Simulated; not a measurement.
# Ag2S8Be2K4, a composed functional: a self-consistent calculation at fixed positions

Program: an electronic-structure code (development build), plane waves with its own PAW datasets. The cell is a known structure type with other elements put in, then strained and with its atoms displaced. It was generated, and needn't be a real material.

## Input

Lengths are in Å, energies in eV and positions fractional. Keys for the starting density, mixing and convergence are left out.

```yaml
crystal:
  lattice:
    - [-5.740809, 0.063518, 0.067176]
    - [2.740491, -0.215211, 10.924666]
    - [2.799665, 6.268666, -0.139232]
  atoms:
    - { symbol: Ag, position: [0.618995, 0.246308, 0.246519] }
    - { symbol: Ag, position: [0.386028, 0.74847, 0.749948] }
    - { symbol: S, position: [0.748209, 0.131816, 0.043119] }
    - { symbol: S, position: [0.381901, 0.127762, 0.455378] }
    - { symbol: S, position: [0.074089, 0.364145, 0.460148] }
    - { symbol: S, position: [0.293677, 0.368017, 0.033712] }
    - { symbol: S, position: [0.251182, 0.876925, 0.951705] }
    - { symbol: S, position: [0.6102, 0.869061, 0.542548] }
    - { symbol: S, position: [0.927776, 0.629975, 0.550022] }
    - { symbol: S, position: [0.719913, 0.626298, 0.960842] }
    - { symbol: Be, position: [0.140564, 0.248218, 0.251155] }
    - { symbol: Be, position: [0.886264, 0.746136, 0.751765] }
    - { symbol: K, position: [0.052204, 0.11519, 0.737706] }
    - { symbol: K, position: [0.70293, 0.384845, 0.75946] }
    - { symbol: K, position: [0.93906, 0.88833, 0.245017] }
    - { symbol: K, position: [0.309661, 0.616146, 0.257451] }
kpoints:
  mp_grid: { grid: [4, 2, 3], shift: [0.5, 0.5, 0.0] }
magnetization:
  spin_polarized: false
scf:
  occupations: { method: fermi_dirac }
  lower_state_search: "off"
hamiltonian:
  pseudopotentials: { kind: paw }
  xc:
    exchange: { pbe: { weight: 1.0, kappa: 0.564, mu: 0.2784 } }
    correlation: lyp
basis:
  ecutwfc: 420
```

## Result

- Free energy: -28917.5122 eV per cell, -1807.3445 eV per atom (its zero depends on the PAW datasets)
- Energy extrapolated to zero smearing: -28917.2120 eV per cell
- Valence electrons: 126
- k-points at the start of the run: 12
- Spin: not polarised

Electrons near each atom are the smooth valence density's integral over a sphere (radii in Å: Ag 1.40, S 1.32, Be 1.31, K 1.40). The spheres may overlap, only waves up to 11 Å⁻¹ are summed, and the values aren't ionic charges.

| Atom | Electrons |
|---|---|
| Ag 1 | 18.14 |
| Ag 2 | 18.10 |
| S 3 | 5.22 |
| S 4 | 5.20 |
| S 5 | 5.18 |
| S 6 | 5.18 |
| S 7 | 5.18 |
| S 8 | 5.17 |
| S 9 | 5.23 |
| S 10 | 5.18 |
| Be 11 | 1.98 |
| Be 12 | 2.03 |
| K 13 | 7.84 |
| K 14 | 7.84 |
| K 15 | 7.83 |
| K 16 | 7.83 |

Long-wave Fourier components of the smooth valence density, as its integral over the cell times exp(-iG·r), in electrons:

| h k l | d, Å | Re | Im |
|---|---|---|---|
| 0 1 0 | 10.951 | 0.65 | -0.52 |
| 0 0 1 | 6.297 | 0.25 | 0.57 |
| 0 1 -1 | 5.540 | 23.5 | 0.43 |
| 0 2 0 | 5.476 | -34.1 | -1.29 |
| 0 1 1 | 5.380 | -24.3 | -1.57 |
| 1 0 0 | 5.131 | -14.8 | 0.64 |
| 1 -1 0 | 5.112 | -13.9 | 0.58 |
| 1 0 -1 | 5.079 | -13.3 | 0.79 |
| 1 -1 -1 | 4.999 | 14.8 | -1.74 |
| 1 1 -1 | 4.296 | -25.1 | 1.17 |
| 1 1 0 | 4.288 | 21.9 | -0.71 |
| 1 -2 0 | 4.256 | 24.1 | -0.62 |
| 0 2 -1 | 4.203 | 1.04 | 1.36 |
| 1 -2 -1 | 4.154 | 22.6 | -0.63 |

This state isn't known to be the ground state.
